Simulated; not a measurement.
# Se4Ni2Cu2, PBE: a self-consistent calculation at fixed positions

Program: an electronic-structure code (development build), plane waves with its own PAW datasets. The cell is a known structure type with other elements put in, at an estimated volume. It was generated, and needn't be a real material.

## Input

Lengths are in Å, energies in eV and positions fractional. Keys for the starting density, mixing and convergence are left out.

```yaml
crystal:
  lattice:
    - [0.0, 5.444022, 0.0]
    - [5.444022, 0.0, 0.0]
    - [2.722011, 2.722011, -5.413746]
  atoms:
    - { symbol: Se, position: [0.375, 0.355, 0.75] }
    - { symbol: Se, position: [0.645, 0.125, 0.25] }
    - { symbol: Se, position: [0.875, 0.895, 0.75] }
    - { symbol: Se, position: [0.105, 0.625, 0.25] }
    - { symbol: Ni, position: [0.5, 0.5, 0.0] }
    - { symbol: Ni, position: [0.25, 0.75, 0.5] }
    - { symbol: Cu, position: [0.0, 0.0, 0.0] }
    - { symbol: Cu, position: [0.75, 0.25, 0.5] }
kpoints:
  mp_grid: { grid: [4, 4, 4], shift: [0.0, 0.0, 0.0] }
magnetization:
  spin_polarized: false
scf:
  occupations: { method: fermi_dirac, width: 0.0444 }
  lower_state_search: "off"
hamiltonian:
  pseudopotentials: { kind: paw }
  xc: pbe
basis:
  ecutwfc: 420
```

## Result

- Free energy: -46806.8334 eV per cell, -5850.8542 eV per atom (its zero depends on the PAW datasets)
- Energy extrapolated to zero smearing: -46806.8064 eV per cell
- Valence electrons: 138
- k-points at the start of the run: 13
- Spin: not polarised

Electrons near each atom are the smooth valence density's integral over a sphere (radii in Å: Se 1.40, Ni 1.38, Cu 1.40). The spheres may overlap, only waves up to 11 Å⁻¹ are summed, and the values aren't ionic charges.

| Atom | Electrons |
|---|---|
| Se 1 | 15.14 |
| Se 2 | 15.14 |
| Se 3 | 15.14 |
| Se 4 | 15.14 |
| Ni 5 | 17.48 |
| Ni 6 | 17.48 |
| Cu 7 | 18.92 |
| Cu 8 | 18.92 |

Long-wave Fourier components of the smooth valence density, as its integral over the cell times exp(-iG·r), in electrons:

| h k l | d, Å | Re | Im |
|---|---|---|---|
| 0 1 0 | 4.864 | 3.38 | -3.38 |
| 0 1 1 | 4.864 | 3.38 | 3.38 |
| 1 0 0 | 4.864 | 3.38 | 3.38 |
| 1 0 1 | 4.864 | 3.38 | -3.38 |
| 1 1 0 | 3.137 | 57.3 | 44.2 |
| 1 1 2 | 3.137 | 57.3 | -44.2 |
| 1 -1 1 | 3.137 | 57.3 | 44.2 |
| 1 -1 -1 | 3.137 | 57.3 | -44.2 |
| 0 1 2 | 3.008 | -0.95 | 0.95 |
| 0 1 -1 | 3.008 | -0.95 | -0.95 |
| 1 0 2 | 3.008 | -0.95 | -0.95 |
| 1 0 -1 | 3.008 | -0.95 | 0.95 |
| 0 2 1 | 2.722 | 13.6 | 0.00 |
| 2 0 1 | 2.722 | 13.6 | 0.00 |

This state isn't known to be the ground state.
